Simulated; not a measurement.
# LaO, PBE: a self-consistent calculation at fixed positions

Program: an electronic-structure code (development build), plane waves with its own PAW datasets. The cell is a known structure type with other elements put in, at an estimated volume. It was generated, and needn't be a real material.

## Input

Lengths are in Å, energies in eV and positions fractional. Keys for the starting density, mixing and convergence are left out.

```yaml
crystal:
  lattice:
    - [0.0, 2.589801, 2.589801]
    - [2.589801, 0.0, 2.589801]
    - [2.589801, 2.589801, 0.0]
  atoms:
    - { symbol: La, position: [0.0, 0.0, 0.0] }
    - { symbol: O, position: [0.5, 0.5, 0.5] }
kpoints:
  mp_grid: { grid: [6, 6, 6], shift: [0.0, 0.0, 0.0] }
magnetization:
  spin_polarized: false
scf:
  occupations: { method: fermi_dirac }
  lower_state_search: "off"
hamiltonian:
  pseudopotentials: { kind: paw }
  xc: pbe
basis:
  ecutwfc: 420
```

## Result

- Free energy: -6820.7507 eV per cell, -3410.3753 eV per atom (its zero depends on the PAW datasets)
- Energy extrapolated to zero smearing: -6820.7416 eV per cell
- Valence electrons: 17
- k-points at the start of the run: 16
- Spin: not polarised

Electrons near each atom are the smooth valence density's integral over a sphere (radii in Å: La 1.40, O 0.95). The spheres may overlap, only waves up to 11 Å⁻¹ are summed, and the values aren't ionic charges.

| Atom | Electrons |
|---|---|
| La 1 | 8.34 |
| O 2 | 5.63 |

Long-wave Fourier components of the smooth valence density, as its integral over the cell times exp(-iG·r), in electrons:

| h k l | d, Å | Re | Im |
|---|---|---|---|
| 0 0 1 | 2.990 | -0.47 | 0.00 |
| 0 1 0 | 2.990 | -0.47 | 0.00 |
| 1 0 0 | 2.990 | -0.47 | 0.00 |
| 1 1 1 | 2.990 | -0.47 | 0.00 |
| 0 1 1 | 2.590 | 7.07 | 0.00 |
| 1 0 1 | 2.590 | 7.07 | 0.00 |
| 1 1 0 | 2.590 | 7.07 | 0.00 |
| 1 2 1 | 1.831 | 3.55 | 0.00 |
| 2 1 1 | 1.831 | 3.55 | 0.00 |
| 0 1 -1 | 1.831 | 3.55 | 0.00 |
| 1 0 -1 | 1.831 | 3.55 | 0.00 |
| 1 1 2 | 1.831 | 3.55 | 0.00 |
| 1 -1 0 | 1.831 | 3.55 | 0.00 |
| 0 1 2 | 1.562 | -1.66 | 0.00 |

This state isn't known to be the ground state.
